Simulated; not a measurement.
# NCu3, a composed functional: a self-consistent calculation at fixed positions

Program: an electronic-structure code (development build), plane waves with its own PAW datasets. The cell matches entry 1010167 of the Crystallography Open Database, at 1.048 times its volume per atom.

## Input

Lengths are in Å, energies in eV and positions fractional. Keys for the starting density, mixing and convergence are left out.

```yaml
crystal:
  lattice:
    - [3.86722, 0.0, 0.0]
    - [0.0, 3.86722, 0.0]
    - [0.0, 0.0, 3.86722]
  atoms:
    - { symbol: "N", position: [0.0, 0.0, 0.0] }
    - { symbol: Cu, position: [0.5, 0.0, 0.0], spin: 1.0 }
    - { symbol: Cu, position: [0.0, 0.5, 0.0], spin: 1.0 }
    - { symbol: Cu, position: [0.0, 0.0, 0.5], spin: 1.0 }
kpoints:
  mp_grid: { grid: [3, 3, 3], shift: [0, 0, 0] }
magnetization:
  spin_polarized: true
scf:
  occupations: { method: fermi_dirac }
hamiltonian:
  pseudopotentials: { kind: paw }
  xc:
    exchange: pbe
    correlation: pbe
    exx: { coeff: 0.473, omega: 0.243 }
basis:
  ecutwfc: 420
```

## Result

The hybrid ran on the mesh above. Its free energy and density were then corrected to a 5×5×5 mesh, by adding the change that a PBE run showed between the two meshes.

- Free energy: -20253.5800 eV per cell, -5063.3950 eV per atom (its zero depends on the PAW datasets)
- Valence electrons: 62
- k-points at the start of the run: 4
- Spin: collinear, with every site's spin moment under 0.01 μB

Electrons near each atom are the smooth valence density's integral over a sphere (radii in Å: N 1.02, Cu 1.40). The spheres may overlap, only waves up to 11 Å⁻¹ are summed, and the values aren't ionic charges.

| Atom | Electrons |
|---|---|
| N 1 | 5.03 |
| Cu 2 | 18.94 |
| Cu 3 | 18.94 |
| Cu 4 | 18.94 |

Long-wave Fourier components of the smooth valence density, as its integral over the cell times exp(-iG·r), in electrons:

| h k l | d, Å | Re | Im |
|---|---|---|---|
| 0 0 1 | 3.867 | 20.1 | 0.00 |
| 0 1 0 | 3.867 | 20.1 | 0.00 |
| 1 0 0 | 3.867 | 20.1 | 0.00 |
| 0 1 1 | 2.735 | -10.9 | 0.00 |
| 0 1 -1 | 2.735 | -10.9 | 0.00 |
| 1 0 1 | 2.735 | -10.9 | 0.00 |
| 1 0 -1 | 2.735 | -10.9 | 0.00 |
| 1 1 0 | 2.735 | -10.9 | 0.00 |
| 1 -1 0 | 2.735 | -10.9 | 0.00 |
| 1 1 1 | 2.233 | -35.0 | 0.00 |
| 1 1 -1 | 2.233 | -35.0 | 0.00 |
| 1 -1 1 | 2.233 | -35.0 | 0.00 |
| 1 -1 -1 | 2.233 | -35.0 | 0.00 |
| 0 0 2 | 1.934 | 35.5 | 0.00 |

This state isn't known to be the ground state.
